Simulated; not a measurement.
# Sb2Ni2, PBE with spin-orbit coupling: a self-consistent calculation at fixed positions

Program: an electronic-structure code (development build), plane waves with its own PAW datasets. The cell is a crystal's, with a point defect. It was generated, and needn't be a real material.

## Input

Lengths are in Å, energies in eV and positions fractional. Keys for the starting density, mixing and convergence are left out.

```yaml
crystal:
  lattice:
    - [-0.01399, 4.194031, -0.00454]
    - [4.169179, -0.01399, -0.023142]
    - [2.104141, 2.095228, -4.868401]
  atoms:
    - { symbol: Sb, position: [0.368769, 0.319725, 0.278569] }
    - { symbol: Sb, position: [0.643243, 0.630359, 0.741408] }
    - { symbol: Ni, position: [0.980472, 0.986367, 0.018859] }
    - { symbol: Ni, position: [0.768127, 0.254153, 0.47488] }
kpoints:
  mp_grid: { grid: [5, 5, 4], shift: [0.0, 0.0, 0.0] }
magnetization:
  noncollinear: true
  spin_orbit: true
scf:
  occupations: { method: fermi_dirac }
hamiltonian:
  pseudopotentials: { kind: paw_fr }
  xc: pbe
basis:
  ecutwfc: 420
```

## Result

- Free energy: -24651.6625 eV per cell, -6162.9156 eV per atom (its zero depends on the PAW datasets)
- Energy extrapolated to zero smearing: -24651.6053 eV per cell
- Valence electrons: 66
- k-points at the start of the run: 51
- Spin: spinor wavefunctions, with every site's spin moment under 0.01 μB

Electrons near each atom are the smooth valence density's integral over a sphere (radii in Å: Sb 1.40, Ni 1.38). The spheres may overlap, only waves up to 11 Å⁻¹ are summed, and the values aren't ionic charges.

| Atom | Electrons |
|---|---|
| Sb 1 | 13.32 |
| Sb 2 | 13.22 |
| Ni 3 | 17.02 |
| Ni 4 | 18.09 |

Long-wave Fourier components of the smooth valence density, as its integral over the cell times exp(-iG·r), in electrons:

| h k l | d, Å | Re | Im |
|---|---|---|---|
| 0 0 1 | 4.854 | -2.71 | -4.25 |
| 1 0 1 | 3.853 | 1.43 | -13.6 |
| 1 0 0 | 3.847 | 2.89 | 17.4 |
| 0 1 1 | 3.846 | -2.88 | 13.0 |
| 0 1 0 | 3.816 | 2.90 | -15.6 |
| 1 -1 0 | 2.967 | 17.1 | -1.65 |
| 1 1 1 | 2.947 | 17.1 | 1.93 |
| 0 1 2 | 2.570 | 27.3 | -13.5 |
| 1 0 2 | 2.565 | 22.1 | 8.79 |
| 1 0 -1 | 2.559 | 21.5 | -8.69 |
| 0 1 -1 | 2.543 | 27.6 | 17.7 |
| 1 -1 -1 | 2.538 | 24.3 | -1.08 |
| 1 1 2 | 2.530 | 25.1 | 1.82 |
| 1 -1 1 | 2.524 | 21.4 | 0.72 |

This state isn't known to be the ground state.
